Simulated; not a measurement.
# Ge6Zr3Cu4, a composed functional: a self-consistent calculation at fixed positions

Program: an electronic-structure code (development build), plane waves with its own PAW datasets. The cell is a known structure type with other elements put in, at an estimated volume. It was generated, and needn't be a real material.

## Input

Lengths are in Å, energies in eV and positions fractional. Keys for the starting density, mixing and convergence are left out.

```yaml
crystal:
  lattice:
    - [0.0, 3.856427, 0.0]
    - [3.856427, 0.0, 0.0]
    - [1.928213, 1.928213, -14.558579]
  atoms:
    - { symbol: Ge, position: [0.854, 0.854, 0.292] }
    - { symbol: Ge, position: [0.146, 0.146, 0.708] }
    - { symbol: Zr, position: [0.0, 0.0, 0.0] }
    - { symbol: Ge, position: [0.75, 0.25, 0.5] }
    - { symbol: Ge, position: [0.25, 0.75, 0.5] }
    - { symbol: Ge, position: [0.4594, 0.4594, 0.0812] }
    - { symbol: Ge, position: [0.5406, 0.5406, 0.9188] }
    - { symbol: Cu, position: [0.5902, 0.0902, 0.8196] }
    - { symbol: Cu, position: [0.0902, 0.5902, 0.8196] }
    - { symbol: Cu, position: [0.4098, 0.9098, 0.1804] }
    - { symbol: Cu, position: [0.9098, 0.4098, 0.1804] }
    - { symbol: Zr, position: [0.3256, 0.3256, 0.3488] }
    - { symbol: Zr, position: [0.6744, 0.6744, 0.6512] }
kpoints:
  mp_grid: { grid: [5, 5, 2], shift: [0.0, 0.0, 0.5] }
magnetization:
  spin_polarized: false
scf:
  occupations: { method: gaussian, width: 0.0664 }
  lower_state_search: "off"
hamiltonian:
  pseudopotentials: { kind: paw }
  xc: { exchange: r2scan, correlation: pbe }
basis:
  ecutwfc: 500
```

## Result

- Free energy: -64925.9221 eV per cell, -4994.3017 eV per atom (its zero depends on the PAW datasets)
- Energy extrapolated to zero smearing: -64925.9178 eV per cell
- Valence electrons: 196
- k-points at the start of the run: 15
- Spin: not polarised

Electrons near each atom are the smooth valence density's integral over a sphere (radii in Å: Ge 1.40, Zr 1.40, Cu 1.40). The spheres may overlap, only waves up to 11 Å⁻¹ are summed, and the values aren't ionic charges.

| Atom | Electrons |
|---|---|
| Ge 1 | 13.22 |
| Ge 2 | 13.22 |
| Zr 3 | 9.75 |
| Ge 4 | 13.01 |
| Ge 5 | 13.01 |
| Ge 6 | 13.35 |
| Ge 7 | 13.35 |
| Cu 8 | 18.79 |
| Cu 9 | 18.79 |
| Cu 10 | 18.79 |
| Cu 11 | 18.79 |
| Zr 12 | 10.00 |
| Zr 13 | 10.00 |

Long-wave Fourier components of the smooth valence density, as its integral over the cell times exp(-iG·r), in electrons:

| h k l | d, Å | Re | Im |
|---|---|---|---|
| 0 0 1 | 14.559 | 19.2 | 0.00 |
| 0 0 2 | 7.279 | -25.6 | 0.00 |
| 0 0 3 | 4.853 | -45.8 | 0.00 |
| 0 1 0 | 3.823 | -7.21 | 0.00 |
| 0 1 1 | 3.823 | -7.21 | 0.00 |
| 1 0 0 | 3.823 | -7.21 | 0.00 |
| 1 0 1 | 3.823 | -7.21 | 0.00 |
| 0 0 4 | 3.640 | 6.68 | 0.00 |
| 0 1 2 | 3.584 | -14.0 | 0.00 |
| 0 1 -1 | 3.584 | -14.0 | 0.00 |
| 1 0 2 | 3.584 | -14.0 | 0.00 |
| 1 0 -1 | 3.584 | -14.0 | 0.00 |
| 0 1 3 | 3.215 | -10.9 | 0.00 |
| 0 1 -2 | 3.215 | -10.9 | 0.00 |

This state isn't known to be the ground state.
